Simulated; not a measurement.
# K2CoClO2, B3LYP: a self-consistent calculation at fixed positions

Program: an electronic-structure code (development build), plane waves with its own PAW datasets. The cell is a known structure type with other elements put in, then strained and with its atoms displaced. It was generated, and needn't be a real material.

## Input

Lengths are in Å, energies in eV and positions fractional. Keys for the starting density, mixing and convergence are left out.

```yaml
crystal:
  lattice:
    - [2.129398, 3.642693, 0.017003]
    - [-2.084036, 3.616503, 0.018655]
    - [-0.018811, -2.373752, 9.412888]
  atoms:
    - { symbol: K, position: [0.195828, 0.246721, 0.751791] }
    - { symbol: K, position: [0.694626, 0.776095, 0.232058] }
    - { symbol: Co, position: [0.538657, 0.458253, 0.510004] }
    - { symbol: Cl, position: [0.032475, 0.963916, 0.998617] }
    - { symbol: O, position: [0.48176, 0.410634, 0.316046] }
    - { symbol: O, position: [0.573659, 0.562093, 0.697082] }
kpoints:
  mp_grid: { grid: [4, 4, 1], shift: [0, 0, 0] }
magnetization:
  spin_polarized: false
scf:
  occupations: { method: fermi_dirac, width: 0.0205 }
hamiltonian:
  pseudopotentials: { kind: paw }
  xc: b3lyp
basis:
  ecutwfc: 420
```

## Result

The hybrid ran on the mesh above. Its free energy and density were then corrected to a 5×5×2 mesh, by adding the change that a BLYP run showed between the two meshes.

- Free energy: -10443.1846 eV per cell, -1740.5308 eV per atom (its zero depends on the PAW datasets)
- Valence electrons: 54
- k-points at the start of the run: 10
- Spin: not polarised

Electrons near each atom are the smooth valence density's integral over a sphere (radii in Å: K 1.40, Co 1.39, Cl 1.28, O 0.95). The spheres may overlap, only waves up to 11 Å⁻¹ are summed, and the values aren't ionic charges.

| Atom | Electrons |
|---|---|
| K 1 | 7.94 |
| K 2 | 7.90 |
| Co 3 | 16.94 |
| Cl 4 | 6.18 |
| O 5 | 5.50 |
| O 6 | 5.54 |

Long-wave Fourier components of the smooth valence density, as its integral over the cell times exp(-iG·r), in electrons:

| h k l | d, Å | Re | Im |
|---|---|---|---|
| 0 0 1 | 9.424 | -12.7 | 1.30 |
| 0 0 2 | 4.712 | -1.29 | -2.44 |
| 1 0 0 | 3.635 | -18.1 | 3.98 |
| 0 1 0 | 3.597 | -16.4 | -3.31 |
| 1 1 -1 | 3.595 | -19.6 | -0.98 |
| 1 0 -1 | 3.543 | 12.4 | -7.45 |
| 1 1 0 | 3.524 | 13.7 | -3.37 |
| 0 1 -1 | 3.506 | 12.8 | 7.49 |
| 1 0 1 | 3.258 | 27.0 | -0.69 |
| 0 1 1 | 3.232 | 26.3 | 3.22 |
| 1 1 -2 | 3.216 | 26.5 | 3.66 |
| 0 0 3 | 3.142 | -2.39 | 1.20 |
| 1 0 -2 | 3.069 | -5.50 | -0.05 |
| 1 1 1 | 3.068 | -5.20 | 0.31 |

This state isn't known to be the ground state.
